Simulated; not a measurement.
# Zr2Si2Se2B, r2SCAN: a self-consistent calculation at fixed positions

Program: an electronic-structure code (development build), plane waves with its own PAW datasets. The cell is a crystal's, with a point defect. It was generated, and needn't be a real material.

## Input

Lengths are in Å, energies in eV and positions fractional. Keys for the starting density, mixing and convergence are left out.

```yaml
crystal:
  lattice:
    - [3.589549, -0.029204, -0.039836]
    - [-0.029204, 3.583442, 0.063081]
    - [-0.091305, 0.144582, 8.67198]
  atoms:
    - { symbol: Zr, position: [0.00643, 0.499465, 0.269416] }
    - { symbol: Zr, position: [0.513094, 0.001712, 0.739621] }
    - { symbol: Si, position: [0.000745, 0.9973, 0.989988] }
    - { symbol: Si, position: [0.456169, 0.492559, 0.007222] }
    - { symbol: Se, position: [0.999687, 0.505779, 0.610716] }
    - { symbol: Se, position: [0.497044, 0.992736, 0.378983] }
    - { symbol: B, position: [0.968161, 0.533386, 0.931793] }
kpoints:
  mp_grid: { grid: [5, 5, 2], shift: [0.0, 0.5, 0.5] }
magnetization:
  spin_polarized: false
scf:
  occupations: { method: fermi_dirac }
  lower_state_search: "off"
hamiltonian:
  pseudopotentials: { kind: paw }
  xc: r2scan
total_charge: 1
basis:
  ecutwfc: 500
```

## Result

- Free energy: -20798.0842 eV per cell, -2971.1549 eV per atom (its zero depends on the PAW datasets)
- Energy extrapolated to zero smearing: -20798.0601 eV per cell
- Valence electrons: 66
- k-points at the start of the run: 25
- Spin: not polarised

Electrons near each atom are the smooth valence density's integral over a sphere (radii in Å: Zr 1.40, Si 1.40, Se 1.40, B 1.15). The spheres may overlap, only waves up to 11 Å⁻¹ are summed, and the values aren't ionic charges.

| Atom | Electrons |
|---|---|
| Zr 1 | 9.90 |
| Zr 2 | 9.89 |
| Si 3 | 4.20 |
| Si 4 | 4.04 |
| Se 5 | 15.18 |
| Se 6 | 15.21 |
| B 7 | 3.50 |

Long-wave Fourier components of the smooth valence density, as its integral over the cell times exp(-iG·r), in electrons:

| h k l | d, Å | Re | Im |
|---|---|---|---|
| 0 0 1 | 8.667 | -15.3 | 0.48 |
| 0 0 2 | 4.333 | -7.35 | 2.73 |
| 1 0 0 | 3.589 | 1.86 | -0.04 |
| 0 1 0 | 3.582 | -1.73 | 1.23 |
| 0 1 1 | 3.350 | -0.61 | -3.31 |
| 1 0 -1 | 3.341 | 1.84 | -3.30 |
| 1 0 1 | 3.291 | -0.47 | 3.38 |
| 0 1 -1 | 3.271 | -0.56 | 2.61 |
| 0 0 3 | 2.889 | 17.5 | 2.34 |
| 0 1 2 | 2.808 | -2.66 | 18.3 |
| 1 0 -2 | 2.793 | 2.26 | 17.2 |
| 1 0 2 | 2.736 | 2.40 | -17.6 |
| 0 1 -2 | 2.716 | -1.92 | -17.3 |
| 1 -1 0 | 2.555 | -28.7 | 0.13 |

This state isn't known to be the ground state.
